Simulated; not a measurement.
# Si2Te2Zr2B, PBE: a self-consistent calculation at fixed positions

Program: an electronic-structure code (development build), plane waves with its own PAW datasets. The cell is a crystal's, with a point defect. It was generated, and needn't be a real material.

## Input

Lengths are in Å, energies in eV and positions fractional. Keys for the starting density, mixing and convergence are left out.

```yaml
crystal:
  lattice:
    - [3.825389, -0.033225, 0.029316]
    - [-0.033225, 3.723634, 0.015751]
    - [0.067485, 0.036258, 8.509856]
  atoms:
    - { symbol: Si, position: [0.998059, 0.993953, 0.998309] }
    - { symbol: Si, position: [0.492837, 0.514161, 0.000273] }
    - { symbol: Te, position: [0.006505, 0.504794, 0.634374] }
    - { symbol: Te, position: [0.505892, 0.993907, 0.361859] }
    - { symbol: Zr, position: [0.006614, 0.493056, 0.224206] }
    - { symbol: Zr, position: [0.500131, 0.000374, 0.769874] }
    - { symbol: B, position: [0.452375, 0.04599, 0.064932] }
kpoints:
  mp_grid: { grid: [5, 5, 2], shift: [0.0, 0.5, 0.0] }
magnetization:
  spin_polarized: false
scf:
  occupations: { method: fermi_dirac }
  lower_state_search: "off"
hamiltonian:
  pseudopotentials: { kind: paw }
  xc: pbe
basis:
  ecutwfc: 420
```

## Result

- Free energy: -23756.2117 eV per cell, -3393.7445 eV per atom (its zero depends on the PAW datasets)
- Energy extrapolated to zero smearing: -23756.1722 eV per cell
- Valence electrons: 67
- k-points at the start of the run: 26
- Spin: not polarised

Electrons near each atom are the smooth valence density's integral over a sphere (radii in Å: Si 1.40, Te 1.40, Zr 1.40, B 1.15). The spheres may overlap, only waves up to 11 Å⁻¹ are summed, and the values aren't ionic charges.

| Atom | Electrons |
|---|---|
| Si 1 | 4.10 |
| Si 2 | 4.19 |
| Te 3 | 14.27 |
| Te 4 | 14.29 |
| Zr 5 | 10.28 |
| Zr 6 | 10.25 |
| B 7 | 3.41 |

Long-wave Fourier components of the smooth valence density, as its integral over the cell times exp(-iG·r), in electrons:

| h k l | d, Å | Re | Im |
|---|---|---|---|
| 0 0 1 | 8.509 | -6.89 | -1.20 |
| 0 0 2 | 4.254 | -13.2 | -2.11 |
| 1 0 0 | 3.825 | -1.75 | -1.00 |
| 0 1 0 | 3.723 | 1.73 | 0.11 |
| 1 0 1 | 3.509 | -1.34 | 2.30 |
| 1 0 -1 | 3.468 | -1.56 | -3.44 |
| 0 1 1 | 3.422 | 1.02 | -3.65 |
| 0 1 -1 | 3.400 | 1.84 | 2.12 |
| 1 0 2 | 2.867 | -1.44 | -20.3 |
| 0 0 3 | 2.836 | 12.6 | -0.99 |
| 1 0 -2 | 2.822 | 0.72 | 19.8 |
| 0 1 2 | 2.814 | -0.10 | 19.9 |
| 0 1 -2 | 2.790 | 0.75 | -19.7 |
| 1 -1 0 | 2.692 | -26.7 | 0.52 |

This state isn't known to be the ground state.
